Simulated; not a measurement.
# Ba2Pb, PBE: a self-consistent calculation at fixed positions

Program: an electronic-structure code (development build), plane waves with its own PAW datasets. The cell is a known structure type with other elements put in, at an estimated volume. It was generated, and needn't be a real material.

## Input

Lengths are in Å, energies in eV and positions fractional. Keys for the starting density, mixing and convergence are left out.

```yaml
crystal:
  lattice:
    - [0.0, 4.261889, 0.0]
    - [4.261889, 0.0, 0.0]
    - [2.130945, 2.130945, -7.706916]
  atoms:
    - { symbol: Ba, position: [0.37, 0.37, 0.26] }
    - { symbol: Ba, position: [0.63, 0.63, 0.74] }
    - { symbol: Pb, position: [0.0, 0.0, 0.0] }
kpoints:
  mp_grid: { grid: [5, 5, 3], shift: [0.0, 0.0, 0.0] }
magnetization:
  spin_polarized: false
scf:
  occupations: { method: fermi_dirac }
  lower_state_search: "off"
hamiltonian:
  pseudopotentials: { kind: paw }
  xc: pbe
basis:
  ecutwfc: 420
```

## Result

- Free energy: -23806.7108 eV per cell, -7935.5703 eV per atom (its zero depends on the PAW datasets)
- Energy extrapolated to zero smearing: -23806.6495 eV per cell
- Valence electrons: 34
- k-points at the start of the run: 24
- Spin: not polarised

Electrons near each atom are the smooth valence density's integral over a sphere (radii in Å: Ba 1.40, Pb 1.40). The spheres may overlap, only waves up to 11 Å⁻¹ are summed, and the values aren't ionic charges.

| Atom | Electrons |
|---|---|
| Ba 1 | 7.36 |
| Ba 2 | 7.36 |
| Pb 3 | 12.09 |

Long-wave Fourier components of the smooth valence density, as the integral over the cell of the density times exp(-iG·r), in electrons:

| h k l | d, Å | Re | Im |
|---|---|---|---|
| 0 0 1 | 7.707 | 11.7 | 0.00 |
| 0 1 0 | 4.108 | 2.61 | 0.00 |
| 0 1 1 | 4.108 | 2.61 | 0.00 |
| 1 0 0 | 4.108 | 2.61 | 0.00 |
| 1 0 1 | 4.108 | 2.61 | 0.00 |
| 0 0 2 | 3.853 | -0.46 | 0.00 |
| 0 1 2 | 3.280 | 14.2 | 0.00 |
| 1 0 2 | 3.280 | 14.2 | 0.00 |
| 0 1 -1 | 3.280 | 14.2 | 0.00 |
| 1 0 -1 | 3.280 | 14.2 | 0.00 |
| 1 1 1 | 3.014 | 14.4 | 0.00 |
| 1 -1 0 | 3.014 | 14.4 | 0.00 |
| 1 1 2 | 2.807 | 6.39 | 0.00 |
| 1 1 0 | 2.807 | 6.40 | 0.00 |

This state isn't known to be the ground state.
